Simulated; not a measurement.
# La2Co2AlC, HSE06: a self-consistent calculation at fixed positions

Program: an electronic-structure code (development build), plane waves with its own PAW datasets. The cell is strained, with displaced atoms. It was generated, and needn't be a real material.

## Input

Lengths are in Å, energies in eV and positions fractional. Keys for the starting density, mixing and convergence are left out.

```yaml
crystal:
  lattice:
    - [-2.144098, 2.886617, 4.408099]
    - [4.161417, 0.063503, -0.101072]
    - [2.236924, 3.055709, -4.479135]
  atoms:
    - { symbol: La, position: [0.195225, 0.706248, 0.807484] }
    - { symbol: La, position: [0.822943, 0.313458, 0.184425] }
    - { symbol: Co, position: [0.293575, 0.994473, 0.294858] }
    - { symbol: Co, position: [0.702753, 0.989609, 0.713172] }
    - { symbol: Al, position: [0.495691, 0.499899, 0.491479] }
    - { symbol: C, position: [0.998759, 0.015023, 0.00174] }
kpoints:
  mp_grid: { grid: [2, 3, 2], shift: [0, 0, 0] }
magnetization:
  spin_polarized: false
scf:
  occupations: { method: fermi_dirac }
hamiltonian:
  pseudopotentials: { kind: paw }
  xc: hse06
basis:
  ecutwfc: 420
```

## Result

The hybrid ran on the mesh above. Its free energy and density were then corrected to a 4×5×4 mesh, by adding the change that a PBE run showed between the two meshes.

- Free energy: -23546.6222 eV per cell, -3924.4370 eV per atom (its zero depends on the PAW datasets)
- Valence electrons: 63
- k-points at the start of the run: 8
- Spin: not polarised

Electrons near each atom are the smooth valence density's integral over a sphere (radii in Å: La 1.40, Co 1.39, Al 1.40, C 1.06). The spheres may overlap, only waves up to 11 Å⁻¹ are summed, and the values aren't ionic charges.

| Atom | Electrons |
|---|---|
| La 1 | 8.26 |
| La 2 | 8.30 |
| Co 3 | 17.45 |
| Co 4 | 17.42 |
| Al 5 | 2.37 |
| C 6 | 4.08 |

Long-wave Fourier components of the smooth valence density, as its integral over the cell times exp(-iG·r), in electrons:

| h k l | d, Å | Re | Im |
|---|---|---|---|
| 0 0 1 | 4.972 | -0.60 | 0.20 |
| 1 0 0 | 4.867 | -1.31 | -0.44 |
| 1 0 -1 | 4.388 | 25.0 | 1.90 |
| 1 -1 -1 | 3.829 | 25.0 | 0.08 |
| 0 1 0 | 3.687 | 26.0 | 1.35 |
| 0 1 1 | 3.454 | -13.7 | -0.05 |
| 1 -1 0 | 3.358 | -13.3 | 0.52 |
| 1 0 1 | 2.970 | -11.0 | 0.09 |
| 1 -1 -2 | 2.788 | 1.35 | -0.05 |
| 2 -1 -1 | 2.702 | -0.32 | -0.06 |
| 1 0 -2 | 2.648 | -9.28 | 0.36 |
| 1 1 0 | 2.646 | -0.03 | -1.13 |
| 0 1 -1 | 2.634 | 1.32 | -0.99 |
| 2 0 -1 | 2.601 | -10.9 | 0.47 |

This state isn't known to be the ground state.
